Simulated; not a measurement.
# Sb6Hf4, PBE: a self-consistent calculation at fixed positions

Program: an electronic-structure code (development build), plane waves with its own PAW datasets. The cell is a known structure type with other elements put in, at an estimated volume. It was generated, and needn't be a real material.

## Input

Lengths are in Å, energies in eV and positions fractional. Keys for the starting density, mixing and convergence are left out.

```yaml
crystal:
  lattice:
    - [-5.176244, 0.0, 3.012594]
    - [5.176244, 0.0, 3.012594]
    - [0.0, 7.503957, 3.012594]
  atoms:
    - { symbol: Sb, position: [0.62, 0.62, 0.0] }
    - { symbol: Sb, position: [0.37, 0.87, 0.5] }
    - { symbol: Hf, position: [0.767, 0.125, 0.108] }
    - { symbol: Hf, position: [0.233, 0.875, 0.892] }
    - { symbol: Hf, position: [0.875, 0.017, 0.608] }
    - { symbol: Hf, position: [0.625, 0.483, 0.392] }
    - { symbol: Sb, position: [0.195, 0.565, 0.24] }
    - { symbol: Sb, position: [0.805, 0.435, 0.76] }
    - { symbol: Sb, position: [0.315, 0.445, 0.74] }
    - { symbol: Sb, position: [0.185, 0.055, 0.26] }
kpoints:
  mp_grid: { grid: [4, 4, 3], shift: [0.5, 0.5, 0.5] }
magnetization:
  spin_polarized: false
scf:
  occupations: { method: fermi_dirac, width: 0.0567 }
  lower_state_search: "off"
hamiltonian:
  pseudopotentials: { kind: paw }
  xc: pbe
basis:
  ecutwfc: 420
```

## Result

- Free energy: -101789.8405 eV per cell, -10178.9840 eV per atom (its zero depends on the PAW datasets)
- Energy extrapolated to zero smearing: -101789.7969 eV per cell
- Valence electrons: 194
- k-points at the start of the run: 16
- Spin: not polarised

Electrons near each atom are the smooth valence density's integral over a sphere (radii in Å: Sb 1.40, Hf 1.40). The spheres may overlap, only waves up to 11 Å⁻¹ are summed, and the values aren't ionic charges.

| Atom | Electrons |
|---|---|
| Sb 1 | 13.34 |
| Sb 2 | 13.34 |
| Hf 3 | 23.81 |
| Hf 4 | 23.81 |
| Hf 5 | 23.81 |
| Hf 6 | 23.81 |
| Sb 7 | 13.28 |
| Sb 8 | 13.28 |
| Sb 9 | 13.28 |
| Sb 10 | 13.28 |

Long-wave Fourier components of the smooth valence density, as its integral over the cell times exp(-iG·r), in electrons:

| h k l | d, Å | Re | Im |
|---|---|---|---|
| 0 1 0 | 4.920 | 8.45 | 4.14 |
| 0 1 1 | 4.920 | -4.14 | 8.45 |
| 1 0 0 | 4.920 | -4.14 | 8.45 |
| 1 0 1 | 4.920 | 8.45 | 4.14 |
| 1 -1 1 | 4.261 | -20.1 | 0.01 |
| 1 -1 -1 | 4.261 | -20.1 | -0.01 |
| 0 0 2 | 3.752 | -3.76 | 0.00 |
| 0 1 2 | 3.608 | -1.81 | -14.7 |
| 0 1 -1 | 3.608 | 14.7 | -1.82 |
| 1 0 2 | 3.608 | 14.7 | -1.81 |
| 1 0 -1 | 3.608 | -1.82 | -14.7 |
| 1 -1 2 | 3.038 | 56.4 | 0.00 |
| 1 -1 -2 | 3.038 | -56.4 | 0.00 |
| 1 -2 0 | 2.937 | -30.2 | 21.1 |

This state isn't known to be the ground state.
